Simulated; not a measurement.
# O9P3AgNi, PBE: a self-consistent calculation at fixed positions

Program: an electronic-structure code (development build), plane waves with its own PAW datasets. The cell is a slab in vacuum. It was generated, and needn't be a real material.

## Input

Lengths are in Å, energies in eV and positions fractional. Keys for the starting density, mixing and convergence are left out.

```yaml
crystal:
  lattice:
    - [6.365161, 0.0, 0.0]
    - [-1.670389, -5.680051, 0.0]
    - [0.0, 0.0, 17.511075]
  atoms:
    - { symbol: O, position: [0.62884, 0.365093, 0.200353] }
    - { symbol: O, position: [0.406561, 0.677489, 0.17192] }
    - { symbol: O, position: [0.79103, 0.740154, 0.100729] }
    - { symbol: P, position: [0.800767, 0.244686, 0.173003] }
    - { symbol: P, position: [0.156529, 0.547354, 0.211746] }
    - { symbol: P, position: [0.821963, 0.966645, 0.052155] }
    - { symbol: O, position: [0.702707, 0.131317, 0.088037] }
    - { symbol: O, position: [0.056494, 0.3578, 0.170311] }
    - { symbol: O, position: [0.203812, 0.436528, 0.283942] }
    - { symbol: Ag, position: [0.408944, 0.399013, 0.0452] }
    - { symbol: O, position: [0.768569, 0.001872, 0.225859] }
    - { symbol: O, position: [0.024257, 0.71159, 0.239546] }
    - { symbol: O, position: [0.065779, 0.088081, 0.015854] }
    - { symbol: Ni, position: [0.722537, 0.679216, 0.199962] }
kpoints:
  mp_grid: { grid: [3, 3, 1], shift: [0.0, 0.0, 0.0] }
magnetization:
  spin_polarized: false
scf:
  occupations: { method: fermi_dirac }
  lower_state_search: "off"
hamiltonian:
  pseudopotentials: { kind: paw }
  xc: pbe
basis:
  ecutwfc: 420
```

## Result

- Free energy: -20795.2303 eV per cell, -1485.3736 eV per atom (its zero depends on the PAW datasets)
- Energy extrapolated to zero smearing: -20795.1839 eV per cell
- Valence electrons: 106
- k-points at the start of the run: 5
- Spin: not polarised

Electrons near each atom are the smooth valence density's integral over a sphere (radii in Å: O 0.95, P 1.39, Ag 1.40, Ni 1.38). The spheres may overlap, only waves up to 11 Å⁻¹ are summed, and the values aren't ionic charges.

| Atom | Electrons |
|---|---|
| O 1 | 5.86 |
| O 2 | 5.65 |
| O 3 | 5.85 |
| P 4 | 8.30 |
| P 5 | 10.55 |
| P 6 | 7.75 |
| O 7 | 5.99 |
| O 8 | 6.30 |
| O 9 | 5.82 |
| Ag 10 | 17.68 |
| O 11 | 5.70 |
| O 12 | 5.79 |
| O 13 | 5.63 |
| Ni 14 | 18.48 |

Long-wave Fourier components of the smooth valence density, as its integral over the cell times exp(-iG·r), in electrons:

| h k l | d, Å | Re | Im |
|---|---|---|---|
| 0 0 1 | 17.511 | 54.5 | -73.7 |
| 0 0 2 | 8.755 | -19.3 | -52.6 |
| 1 0 0 | 6.107 | -2.77 | 17.3 |
| 0 0 3 | 5.837 | -18.5 | 3.91 |
| 1 0 1 | 5.766 | 10.4 | 5.86 |
| 1 0 -1 | 5.766 | -25.9 | 9.15 |
| 0 1 0 | 5.680 | -22.3 | 1.51 |
| 0 1 1 | 5.403 | 3.35 | 12.1 |
| 0 1 -1 | 5.403 | -16.9 | -26.8 |
| 1 0 2 | 5.009 | 8.57 | -8.04 |
| 1 0 -2 | 5.009 | -28.5 | -22.5 |
| 1 -1 0 | 4.906 | 29.8 | 12.6 |
| 0 1 2 | 4.765 | 14.8 | -11.4 |
| 0 1 -2 | 4.765 | 9.66 | -31.0 |

This state isn't known to be the ground state.
